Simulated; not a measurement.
# Tb4Ge8Pt4, PBE: a self-consistent calculation at fixed positions

Program: an electronic-structure code (development build), plane waves with its own PAW datasets. The cell is strained, with displaced atoms. It was generated, and needn't be a real material.

## Input

Lengths are in Å, energies in eV and positions fractional. Keys for the starting density, mixing and convergence are left out.

```yaml
crystal:
  lattice:
    - [0.223231, -0.175353, 8.88596]
    - [4.340744, 0.075613, 0.110998]
    - [2.201157, 8.105114, -4.551687]
  atoms:
    - { symbol: Tb, position: [0.717944, 0.805806, 0.40608] }
    - { symbol: Tb, position: [0.313054, 0.167982, 0.605375] }
    - { symbol: Ge, position: [0.068498, 0.418339, 0.14485] }
    - { symbol: Ge, position: [0.936177, 0.56289, 0.844271] }
    - { symbol: Ge, position: [0.658592, 0.209909, 0.602165] }
    - { symbol: Ge, position: [0.050496, 0.774706, 0.393793] }
    - { symbol: Ge, position: [0.353767, 0.824512, 0.394566] }
    - { symbol: Ge, position: [0.940982, 0.215496, 0.605911] }
    - { symbol: Ge, position: [0.556001, 0.423549, 0.125851] }
    - { symbol: Ge, position: [0.431563, 0.583386, 0.867939] }
    - { symbol: Tb, position: [0.269477, 0.990393, 0.015686] }
    - { symbol: Tb, position: [0.743049, 0.003775, 0.010099] }
    - { symbol: Pt, position: [0.399591, 0.332317, 0.295203] }
    - { symbol: Pt, position: [0.099053, 0.668005, 0.708132] }
    - { symbol: Pt, position: [0.607963, 0.641321, 0.698733] }
    - { symbol: Pt, position: [0.893952, 0.343594, 0.307844] }
kpoints:
  mp_grid: { grid: [3, 4, 3], shift: [0.0, 0.5, 0.0] }
magnetization:
  spin_polarized: false
scf:
  occupations: { method: fermi_dirac }
  lower_state_search: "off"
hamiltonian:
  pseudopotentials: { kind: paw }
  xc: pbe
basis:
  ecutwfc: 420
```

## Result

- Free energy: -124218.2676 eV per cell, -7763.6417 eV per atom (its zero depends on the PAW datasets)
- Energy extrapolated to zero smearing: -124216.6037 eV per cell
- Valence electrons: 260
- k-points at the start of the run: 18
- Spin: not polarised

Electrons near each atom are the smooth valence density's integral over a sphere (radii in Å: Tb 1.40, Ge 1.40, Pt 1.40). The spheres may overlap, only waves up to 11 Å⁻¹ are summed, and the values aren't ionic charges.

| Atom | Electrons |
|---|---|
| Tb 1 | 17.00 |
| Tb 2 | 16.94 |
| Ge 3 | 12.99 |
| Ge 4 | 13.16 |
| Ge 5 | 13.28 |
| Ge 6 | 13.16 |
| Ge 7 | 13.26 |
| Ge 8 | 13.30 |
| Ge 9 | 13.49 |
| Ge 10 | 13.47 |
| Tb 11 | 16.85 |
| Tb 12 | 16.84 |
| Pt 13 | 17.27 |
| Pt 14 | 17.24 |
| Pt 15 | 17.22 |
| Pt 16 | 17.22 |

Long-wave Fourier components of the smooth valence density, as its integral over the cell times exp(-iG·r), in electrons:

| h k l | d, Å | Re | Im |
|---|---|---|---|
| 0 0 1 | 7.971 | -21.7 | -0.85 |
| 1 0 -1 | 7.893 | -3.75 | -5.70 |
| 1 0 0 | 7.618 | -3.53 | 2.25 |
| 1 0 -2 | 4.645 | -6.60 | -1.34 |
| 1 0 1 | 4.477 | -6.44 | -4.04 |
| 2 0 -1 | 4.436 | -22.3 | -5.28 |
| 0 1 1 | 4.222 | -25.4 | -3.88 |
| 0 1 0 | 4.144 | -17.3 | -0.70 |
| 0 0 2 | 3.985 | -4.25 | -4.20 |
| 1 1 0 | 3.976 | -4.26 | -1.47 |
| 2 0 -2 | 3.946 | 2.58 | -1.78 |
| 1 -1 -1 | 3.817 | -1.43 | 7.58 |
| 2 0 0 | 3.809 | 4.66 | 8.76 |
| 1 1 1 | 3.580 | 7.68 | 4.96 |

This state isn't known to be the ground state.
